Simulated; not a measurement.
# FeO6BaLaMn, r2SCAN: a self-consistent calculation at fixed positions

Program: an electronic-structure code (development build), plane waves with its own PAW datasets. The cell is a stack of two films. It was generated, and needn't be a real material.

## Input

Lengths are in Å, energies in eV and positions fractional. Keys for the starting density, mixing and convergence are left out.

```yaml
crystal:
  lattice:
    - [3.780413, -0.067596, -0.113558]
    - [-0.067596, 3.931302, 0.043343]
    - [-0.249834, 0.095357, 8.703924]
  atoms:
    - { symbol: Fe, position: [0.325152, 0.187197, 0.363504], spin: 4.0 }
    - { symbol: O, position: [0.829672, 0.174224, 0.353978], spin: 0.0 }
    - { symbol: O, position: [0.32893, 0.711851, 0.374731], spin: 0.0 }
    - { symbol: O, position: [0.302791, 0.180859, 0.102197], spin: 0.0 }
    - { symbol: Ba, position: [0.834716, 0.69184, 0.131718], spin: 0.0 }
    - { symbol: La, position: [0.977537, 0.780337, 0.632852], spin: 0.0 }
    - { symbol: O, position: [0.002075, 0.239662, 0.838632], spin: 0.0 }
    - { symbol: O, position: [0.491026, 0.733945, 0.81636], spin: 0.0 }
    - { symbol: O, position: [0.486834, 0.247294, 0.620776], spin: 0.0 }
    - { symbol: Mn, position: [0.471923, 0.215305, 0.839456], spin: 4.5 }
kpoints:
  mp_grid: { grid: [5, 5, 2], shift: [0.5, 0.0, 0.0] }
magnetization:
  spin_polarized: true
scf:
  occupations: { method: gaussian, width: 0.0261 }
hamiltonian:
  pseudopotentials: { kind: paw }
  xc: r2scan
basis:
  ecutwfc: 500
```

## Result

- Free energy: -24038.9853 eV per cell, -2403.8985 eV per atom (its zero depends on the PAW datasets)
- Energy extrapolated to zero smearing: -24038.9846 eV per cell
- Valence electrons: 88
- k-points at the start of the run: 26
- Spin: collinear
- Total spin moment of the cell: about 8.0 μB

Electrons near each atom are the smooth valence density's integral over a sphere (radii in Å: Fe 1.40, O 0.95, Ba 1.40, La 1.40, Mn 1.40). The spheres may overlap, only waves up to 11 Å⁻¹ are summed, and the values aren't ionic charges. The spin moments are the program's own, from other spheres that don't overlap.

| Atom | Electrons | Spin moment, μB |
|---|---|---|
| Fe 1 | 16.04 | 3.48 |
| O 2 | 5.73 | 0.22 |
| O 3 | 5.70 | 0.20 |
| O 4 | 5.59 | 0.14 |
| Ba 5 | 7.43 | 0.00 |
| La 6 | 8.14 | 0.01 |
| O 7 | 5.77 | 0.09 |
| O 8 | 5.75 | 0.01 |
| O 9 | 5.69 | 0.03 |
| Mn 10 | 15.36 | 2.79 |

Long-wave Fourier components of the smooth valence density, as its integral over the cell times exp(-iG·r), in electrons:

| h k l | d, Å | Re | Im |
|---|---|---|---|
| 0 0 1 | 8.691 | -4.66 | 3.18 |
| 0 0 2 | 4.346 | -13.8 | 20.5 |
| 0 1 0 | 3.929 | 9.89 | -22.0 |
| 1 0 0 | 3.774 | -15.6 | -13.7 |
| 0 1 1 | 3.608 | -2.10 | -2.29 |
| 0 1 -1 | 3.553 | -2.90 | 1.54 |
| 1 0 -1 | 3.538 | 5.07 | 10.9 |
| 1 0 1 | 3.390 | -6.84 | -1.17 |
| 0 1 2 | 2.944 | 16.2 | 9.28 |
| 1 0 -2 | 2.935 | -6.32 | 12.6 |
| 0 0 3 | 2.897 | -0.23 | -11.2 |
| 0 1 -2 | 2.885 | -18.6 | -1.80 |
| 1 0 2 | 2.771 | 14.3 | -12.1 |
| 1 -1 0 | 2.769 | 7.77 | -15.6 |

This state isn't known to be the ground state.
